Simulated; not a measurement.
# Sb2Sc2Mn2, PBE: a self-consistent calculation at fixed positions

Program: an electronic-structure code (development build), plane waves with its own PAW datasets. The cell is disordered. It was generated, and needn't be a real material.

## Input

Lengths are in Å, energies in eV and positions fractional. Keys for the starting density, mixing and convergence are left out.

```yaml
crystal:
  lattice:
    - [4.83252, -0.222996, 0.04715]
    - [-0.966426, 5.137432, -1.026723]
    - [-0.134006, -0.3043, 5.273931]
  atoms:
    - { symbol: Sb, position: [0.947138, 0.353292, 0.450396] }
    - { symbol: Sb, position: [0.448532, 0.243594, 0.664578] }
    - { symbol: Sc, position: [0.553689, 0.745204, 0.388485] }
    - { symbol: Sc, position: [0.833641, 0.940322, 0.937162] }
    - { symbol: Mn, position: [0.397768, 0.188166, 0.15122] }
    - { symbol: Mn, position: [0.138182, 0.543878, 0.954813] }
kpoints:
  mp_grid: { grid: [4, 4, 4], shift: [0.0, 0.5, 0.0] }
magnetization:
  spin_polarized: false
scf:
  occupations: { method: fermi_dirac }
  lower_state_search: "off"
hamiltonian:
  pseudopotentials: { kind: paw }
  xc: pbe
basis:
  ecutwfc: 420
```

## Result

- Free energy: -25035.4336 eV per cell, -4172.5723 eV per atom (its zero depends on the PAW datasets)
- Energy extrapolated to zero smearing: -25035.2561 eV per cell
- Valence electrons: 82
- k-points at the start of the run: 32
- Spin: not polarised

Electrons near each atom are the smooth valence density's integral over a sphere (radii in Å: Sb 1.40, Sc 1.40, Mn 1.40). The spheres may overlap, only waves up to 11 Å⁻¹ are summed, and the values aren't ionic charges.

| Atom | Electrons |
|---|---|
| Sb 1 | 13.24 |
| Sb 2 | 13.31 |
| Sc 3 | 9.54 |
| Sc 4 | 9.52 |
| Mn 5 | 14.43 |
| Mn 6 | 14.26 |

Long-wave Fourier components of the smooth valence density, as its integral over the cell times exp(-iG·r), in electrons:

| h k l | d, Å | Re | Im |
|---|---|---|---|
| 0 0 1 | 5.112 | 3.87 | -2.64 |
| 0 1 0 | 5.019 | -6.54 | -18.3 |
| 1 0 0 | 4.699 | -5.80 | -7.31 |
| 0 1 -1 | 4.143 | 3.90 | 8.99 |
| 1 -1 0 | 3.928 | -4.16 | 2.68 |
| 1 0 -1 | 3.591 | 6.35 | -14.2 |
| 1 -1 1 | 3.345 | 3.77 | -1.23 |
| 1 0 1 | 3.341 | 5.57 | -5.57 |
| 0 1 1 | 3.200 | 3.56 | 4.30 |
| 1 1 0 | 3.084 | -20.4 | 15.1 |
| 1 -1 -1 | 2.926 | 0.60 | -1.59 |
| 1 1 -1 | 2.915 | 11.2 | 20.1 |
| 0 0 2 | 2.556 | 12.1 | 3.20 |
| 0 1 -2 | 2.554 | 10.4 | 13.6 |

This state isn't known to be the ground state.
